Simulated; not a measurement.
# Ti2S6Ba2, PBE: a self-consistent calculation at fixed positions

Program: an electronic-structure code (development build), plane waves with its own PAW datasets. The cell is strained, with displaced atoms. It was generated, and needn't be a real material.

## Input

Lengths are in Å, energies in eV and positions fractional. Keys for the starting density, mixing and convergence are left out.

```yaml
crystal:
  lattice:
    - [6.614147, 0.02887, -0.02735]
    - [-3.282071, 5.665805, 0.027698]
    - [-0.023471, 0.013896, 5.598421]
  atoms:
    - { symbol: Ti, position: [0.999918, 0.010184, 0.994679] }
    - { symbol: Ti, position: [0.012341, 0.023613, 0.515169] }
    - { symbol: S, position: [0.16124, 0.318672, 0.244469] }
    - { symbol: S, position: [0.829517, 0.153722, 0.7565] }
    - { symbol: S, position: [0.662744, 0.838317, 0.256113] }
    - { symbol: S, position: [0.838649, 0.684922, 0.742856] }
    - { symbol: S, position: [0.173487, 0.839219, 0.276223] }
    - { symbol: S, position: [0.307671, 0.148432, 0.74782] }
    - { symbol: Ba, position: [0.329251, 0.680384, 0.75201] }
    - { symbol: Ba, position: [0.657211, 0.328097, 0.250998] }
kpoints:
  mp_grid: { grid: [3, 3, 3], shift: [0.5, 0.0, 0.0] }
magnetization:
  spin_polarized: false
scf:
  occupations: { method: methfessel_paxton, width: 0.0154 }
  lower_state_search: "off"
hamiltonian:
  pseudopotentials: { kind: paw }
  xc: pbe
basis:
  ecutwfc: 420
```

## Result

- Free energy: -22325.8609 eV per cell, -2232.5861 eV per atom (its zero depends on the PAW datasets)
- Energy extrapolated to zero smearing: -22325.8609 eV per cell
- Valence electrons: 80
- k-points at the start of the run: 14
- Spin: not polarised

Electrons near each atom are the smooth valence density's integral over a sphere (radii in Å: Ti 1.40, S 1.32, Ba 1.40). The spheres may overlap, only waves up to 11 Å⁻¹ are summed, and the values aren't ionic charges.

| Atom | Electrons |
|---|---|
| Ti 1 | 11.62 |
| Ti 2 | 11.78 |
| S 3 | 5.55 |
| S 4 | 5.57 |
| S 5 | 5.40 |
| S 6 | 5.50 |
| S 7 | 5.42 |
| S 8 | 5.64 |
| Ba 9 | 7.35 |
| Ba 10 | 7.33 |

Long-wave Fourier components of the smooth valence density, as the integral over the cell of the density times exp(-iG·r), in electrons:

| h k l | d, Å | Re | Im |
|---|---|---|---|
| 1 0 0 | 5.738 | 18.5 | -1.51 |
| 1 -1 0 | 5.694 | 18.3 | 1.29 |
| 0 1 0 | 5.680 | 20.7 | -1.46 |
| 0 0 1 | 5.598 | -0.82 | 1.28 |
| 1 0 -1 | 4.016 | -2.66 | -1.32 |
| 1 -1 -1 | 4.011 | 2.60 | -0.27 |
| 1 0 1 | 3.998 | 2.42 | 3.27 |
| 0 1 1 | 3.997 | -3.65 | 1.61 |
| 0 1 -1 | 3.977 | 3.11 | -2.04 |
| 1 -1 1 | 3.973 | -2.29 | 2.06 |
| 2 -1 0 | 3.307 | 17.3 | 0.78 |
| 1 1 0 | 3.299 | 17.3 | -2.86 |
| 1 -2 0 | 3.274 | 17.0 | 3.75 |
| 2 0 0 | 2.869 | 3.15 | -1.88 |

This state isn't known to be the ground state.
